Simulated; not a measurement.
# H4Yb2N2, a composed functional: a self-consistent calculation at fixed positions

Program: an electronic-structure code (development build), plane waves with its own PAW datasets. The cell is a known structure type with other elements put in, at an estimated volume. It was generated, and needn't be a real material.

## Input

Lengths are in Å, energies in eV and positions fractional. Keys for the starting density, mixing and convergence are left out.

```yaml
crystal:
  lattice:
    - [4.1973, 0.0, 0.0]
    - [0.0, 3.573105, 0.0]
    - [-0.575568, 0.0, 5.666391]
  atoms:
    - { symbol: H, position: [0.29, 0.04, 0.88] }
    - { symbol: H, position: [0.71, 0.54, 0.12] }
    - { symbol: H, position: [0.71, 0.96, 0.12] }
    - { symbol: H, position: [0.29, 0.46, 0.88] }
    - { symbol: Yb, position: [0.228, 0.25, 0.295] }
    - { symbol: Yb, position: [0.772, 0.75, 0.705] }
    - { symbol: "N", position: [0.289, 0.25, 0.778] }
    - { symbol: "N", position: [0.711, 0.75, 0.222] }
kpoints:
  mp_grid: { grid: [4, 5, 3], shift: [0.5, 0.0, 0.0] }
magnetization:
  spin_polarized: false
scf:
  occupations: { method: fermi_dirac, width: 0.0782 }
  lower_state_search: "off"
hamiltonian:
  pseudopotentials: { kind: paw }
  xc: { exchange: b88, correlation: pbe }
basis:
  ecutwfc: 420
```

## Result

- Free energy: -28491.6890 eV per cell, -3561.4611 eV per atom (its zero depends on the PAW datasets)
- Energy extrapolated to zero smearing: -28491.6543 eV per cell
- Valence electrons: 62
- k-points at the start of the run: 18
- Spin: not polarised

Electrons near each atom are the smooth valence density's integral over a sphere (radii in Å: H 0.66, Yb 1.40, N 1.02). The spheres may overlap, only waves up to 11 Å⁻¹ are summed, and the values aren't ionic charges.

| Atom | Electrons |
|---|---|
| H 1 | 1.13 |
| H 2 | 1.13 |
| H 3 | 1.13 |
| H 4 | 1.13 |
| Yb 5 | 22.09 |
| Yb 6 | 22.09 |
| N 7 | 5.36 |
| N 8 | 5.36 |

Long-wave Fourier components of the smooth valence density, as its integral over the cell times exp(-iG·r), in electrons:

| h k l | d, Å | Re | Im |
|---|---|---|---|
| 0 0 1 | 5.666 | -7.85 | 0.00 |
| 1 0 0 | 4.176 | 2.61 | 0.00 |
| 1 0 -1 | 3.537 | 23.0 | 0.00 |
| 1 0 1 | 3.210 | -26.1 | 0.00 |
| 0 1 1 | 3.022 | -24.3 | 0.00 |
| 0 1 -1 | 3.022 | 24.3 | 0.00 |
| 0 0 2 | 2.833 | -33.0 | 0.00 |
| 1 1 0 | 2.715 | -37.4 | 0.00 |
| 1 -1 0 | 2.715 | 37.4 | 0.00 |
| 1 1 -1 | 2.514 | 12.1 | 0.00 |
| 1 -1 -1 | 2.514 | -12.1 | 0.00 |
| 1 0 -2 | 2.463 | -21.2 | 0.00 |
| 1 1 1 | 2.388 | 1.32 | 0.00 |
| 1 -1 1 | 2.388 | -1.32 | 0.00 |

This state isn't known to be the ground state.
